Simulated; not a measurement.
# MnCrLi2S4, r2SCAN +U: a self-consistent calculation at fixed positions

Program: an electronic-structure code (development build), plane waves with its own PAW datasets. The cell is a known structure type with other elements put in, at an estimated volume. It was generated, and needn't be a real material.

## Input

Lengths are in Å, energies in eV and positions fractional. Keys for the starting density, mixing and convergence are left out.

```yaml
crystal:
  lattice:
    - [4.27361681, 4.33761459, 0.0]
    - [4.27361681, -4.33761459, 0.0]
    - [4.28015431, 0.0, -4.30563395]
  atoms:
    - { symbol: Mn, position: [0.0054, 0.9946, 0.5] }
    - { symbol: Cr, position: [0.25505, 0.74495, 0.0] }
    - { symbol: Li, position: [0.7966, 0.2034, 0.0] }
    - { symbol: Li, position: [0.5373, 0.4627, 0.5] }
    - { symbol: S, position: [0.6156, 0.8502, 0.9741] }
    - { symbol: S, position: [0.1498, 0.3844, 0.0259] }
    - { symbol: S, position: [0.3335, 0.0803, 0.5618] }
    - { symbol: S, position: [0.9197, 0.6665, 0.4382] }
kpoints:
  mp_grid: { grid: [4, 4, 4], shift: [0.5, 0.5, 0.5] }
magnetization:
  spin_polarized: true
scf:
  occupations: { method: fermi_dirac, width: 0.1061 }
hamiltonian:
  pseudopotentials: { kind: paw }
  xc: r2scan
  hubbard:
    projectors: all-electron-ortho-atomic
    sites:
      - { species: Cr, l: d, u_eff: 3.28 }
      - { species: Mn, l: d, u_eff: 2.77 }
basis:
  ecutwfc: 500
```

## Result

- Free energy: -11325.1358 eV per cell, -1415.6420 eV per atom (its zero depends on the PAW datasets)
- Energy extrapolated to zero smearing: -11325.1241 eV per cell
- Valence electrons: 59
- k-points at the start of the run: 20
- Spin: collinear
- Total spin moment of the cell: about 7.0 μB

Electrons near each atom are the smooth valence density's integral over a sphere (radii in Å: Mn 1.40, Cr 1.40, Li 1.40, S 1.32). The spheres may overlap, only waves up to 11 Å⁻¹ are summed, and the values aren't ionic charges. The spin moments are the program's own, from other spheres that don't overlap.

| Atom | Electrons | Spin moment, μB |
|---|---|---|
| Mn 1 | 14.34 | 4.09 |
| Cr 2 | 13.75 | 2.62 |
| Li 3 | 2.49 | 0.00 |
| Li 4 | 2.73 | 0.01 |
| S 5 | 5.49 | -0.13 |
| S 6 | 5.49 | -0.13 |
| S 7 | 5.49 | -0.13 |
| S 8 | 5.49 | -0.13 |

Long-wave Fourier components of the smooth valence density, as its integral over the cell times exp(-iG·r), in electrons:

| h k l | d, Å | Re | Im |
|---|---|---|---|
| 0 1 1 | 4.974 | -11.2 | 12.0 |
| 1 0 1 | 4.974 | -11.2 | -12.0 |
| 0 1 0 | 4.969 | 11.7 | 11.8 |
| 1 0 0 | 4.969 | 11.7 | -11.8 |
| 1 -1 0 | 4.338 | 1.78 | 0.06 |
| 0 0 1 | 4.306 | -0.56 | 0.00 |
| 1 1 1 | 4.274 | -0.59 | 0.00 |
| 1 -1 1 | 3.056 | -22.3 | 13.6 |
| 1 -1 -1 | 3.056 | -22.3 | 13.6 |
| 0 2 1 | 3.044 | -23.4 | 7.35 |
| 2 0 1 | 3.044 | -23.4 | -7.35 |
| 1 1 2 | 3.035 | 13.4 | 0.00 |
| 1 1 0 | 3.031 | 13.4 | 0.00 |
| 1 -2 -1 | 2.611 | -8.29 | 5.92 |

This state isn't known to be the ground state.
